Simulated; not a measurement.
# Fe4N, a composed functional: a self-consistent calculation at fixed positions

Program: an electronic-structure code (development build), plane waves with its own PAW datasets. The cell matches entry 9004225 of the Crystallography Open Database, at 0.971 times its volume per atom.

## Input

Lengths are in Å, energies in eV and positions fractional. Keys for the starting density, mixing and convergence are left out.

```yaml
crystal:
  lattice:
    - [3.752657, 0.0, 0.0]
    - [0.0, 3.752657, 0.0]
    - [0.0, 0.0, 3.752657]
  atoms:
    - { symbol: Fe, position: [0.265, 0.265, 0.265], spin: 4.0 }
    - { symbol: Fe, position: [0.265, 0.735, 0.735], spin: 4.0 }
    - { symbol: Fe, position: [0.735, 0.735, 0.265], spin: 4.0 }
    - { symbol: Fe, position: [0.735, 0.265, 0.735], spin: 4.0 }
    - { symbol: "N", position: [0.0, 0.0, 0.0] }
kpoints:
  mp_grid: { grid: [5, 5, 5], shift: [0, 0, 0] }
magnetization:
  spin_polarized: true
scf:
  occupations: { method: fermi_dirac, width: 0.0125 }
hamiltonian:
  pseudopotentials: { kind: paw }
  xc:
    exchange: hjs_pbesol
    correlation: pbesol
    exx: { coeff: 0.211, omega: 0.221 }
basis:
  ecutwfc: 420
```

## Result

- Free energy: -18198.7330 eV per cell, -3639.7466 eV per atom (its zero depends on the PAW datasets)
- Energy extrapolated to zero smearing: -18198.7327 eV per cell
- Valence electrons: 69
- k-points at the start of the run: 10
- Spin: collinear
- Total spin moment of the cell: about 10.8 μB

Electrons near each atom are the smooth valence density's integral over a sphere (radii in Å: Fe 1.40, N 1.02). The spheres may overlap, only waves up to 11 Å⁻¹ are summed, and the values aren't ionic charges. The spin moments are the program's own, from other spheres that don't overlap.

| Atom | Electrons | Spin moment, μB |
|---|---|---|
| Fe 1 | 16.41 | 2.50 |
| Fe 2 | 16.41 | 2.50 |
| Fe 3 | 16.41 | 2.50 |
| Fe 4 | 16.41 | 2.50 |
| N 5 | 5.55 | -0.02 |

Long-wave Fourier components of the smooth valence density, as the integral over the cell of the density times exp(-iG·r), in electrons:

| h k l | d, Å | Re | Im |
|---|---|---|---|
| 0 0 1 | 3.753 | -0.98 | 0.00 |
| 0 1 0 | 3.753 | -0.98 | 0.00 |
| 1 0 0 | 3.753 | -0.98 | 0.00 |
| 0 1 1 | 2.654 | 3.41 | 0.00 |
| 0 1 -1 | 2.654 | 3.41 | 0.00 |
| 1 0 1 | 2.654 | 3.41 | 0.00 |
| 1 0 -1 | 2.654 | 3.41 | 0.00 |
| 1 1 0 | 2.654 | 3.41 | 0.00 |
| 1 -1 0 | 2.654 | 3.41 | 0.00 |
| 1 1 1 | 2.167 | 2.35 | 35.5 |
| 1 1 -1 | 2.167 | 2.35 | -35.5 |
| 1 -1 1 | 2.167 | 2.35 | -35.5 |
| 1 -1 -1 | 2.167 | 2.35 | 35.5 |
| 0 0 2 | 1.876 | -28.9 | 0.00 |

This state isn't known to be the ground state. A hybrid can settle in a wrong state on a partly filled d or f shell, so these values are doubtful.
